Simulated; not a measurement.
# Si2YPt2, a composed functional: a self-consistent calculation at fixed positions

Program: an electronic-structure code (development build), plane waves with its own PAW datasets. The cell is a known structure type with other elements put in, then strained and with its atoms displaced. It was generated, and needn't be a real material.

## Input

Lengths are in Å, energies in eV and positions fractional. Keys for the starting density, mixing and convergence are left out.

```yaml
crystal:
  lattice:
    - [-0.007464, 4.125221, -0.000822]
    - [4.128779, -0.007464, 0.006547]
    - [2.052735, 2.059874, -4.981452]
  atoms:
    - { symbol: Si, position: [0.377806, 0.376504, 0.234541] }
    - { symbol: Si, position: [0.625467, 0.608107, 0.766411] }
    - { symbol: "Y", position: [0.005829, 0.007172, 0.994262] }
    - { symbol: Pt, position: [0.745733, 0.249617, 0.502526] }
    - { symbol: Pt, position: [0.257223, 0.744719, 0.498575] }
kpoints:
  mp_grid: { grid: [5, 5, 4], shift: [0.5, 0.0, 0.5] }
magnetization:
  spin_polarized: false
scf:
  occupations: { method: fermi_dirac }
  lower_state_search: "off"
hamiltonian:
  pseudopotentials: { kind: paw }
  xc: { exchange: { rpw86: 0.11, slater: 0.89 }, correlation: pbe }
basis:
  ecutwfc: 420
```

## Result

- Free energy: -29334.9359 eV per cell, -5866.9872 eV per atom (its zero depends on the PAW datasets)
- Energy extrapolated to zero smearing: -29334.8875 eV per cell
- Valence electrons: 55
- k-points at the start of the run: 50
- Spin: not polarised

Electrons near each atom are the smooth valence density's integral over a sphere (radii in Å: Si 1.40, Y 1.40, Pt 1.40). The spheres may overlap, only waves up to 11 Å⁻¹ are summed, and the values aren't ionic charges.

| Atom | Electrons |
|---|---|
| Si 1 | 3.85 |
| Si 2 | 3.86 |
| Y 3 | 8.86 |
| Pt 4 | 17.22 |
| Pt 5 | 17.22 |

Long-wave Fourier components of the smooth valence density, as its integral over the cell times exp(-iG·r), in electrons:

| h k l | d, Å | Re | Im |
|---|---|---|---|
| 0 0 1 | 4.984 | -21.0 | 0.40 |
| 0 1 0 | 3.819 | 3.54 | -0.45 |
| 1 0 1 | 3.812 | 4.48 | 0.02 |
| 1 0 0 | 3.811 | 3.13 | -0.21 |
| 0 1 1 | 3.810 | 4.72 | -0.18 |
| 1 -1 0 | 2.924 | -14.1 | 0.49 |
| 1 1 1 | 2.913 | -14.2 | -0.26 |
| 0 1 -1 | 2.593 | 5.03 | -0.31 |
| 1 0 2 | 2.588 | 4.74 | 0.15 |
| 1 0 -1 | 2.587 | 5.91 | -0.32 |
| 0 1 2 | 2.585 | 4.22 | 0.14 |
| 1 -1 1 | 2.525 | 22.2 | -0.37 |
| 1 -1 -1 | 2.519 | 22.0 | -0.53 |
| 1 1 0 | 2.517 | 22.0 | -0.18 |

This state isn't known to be the ground state.
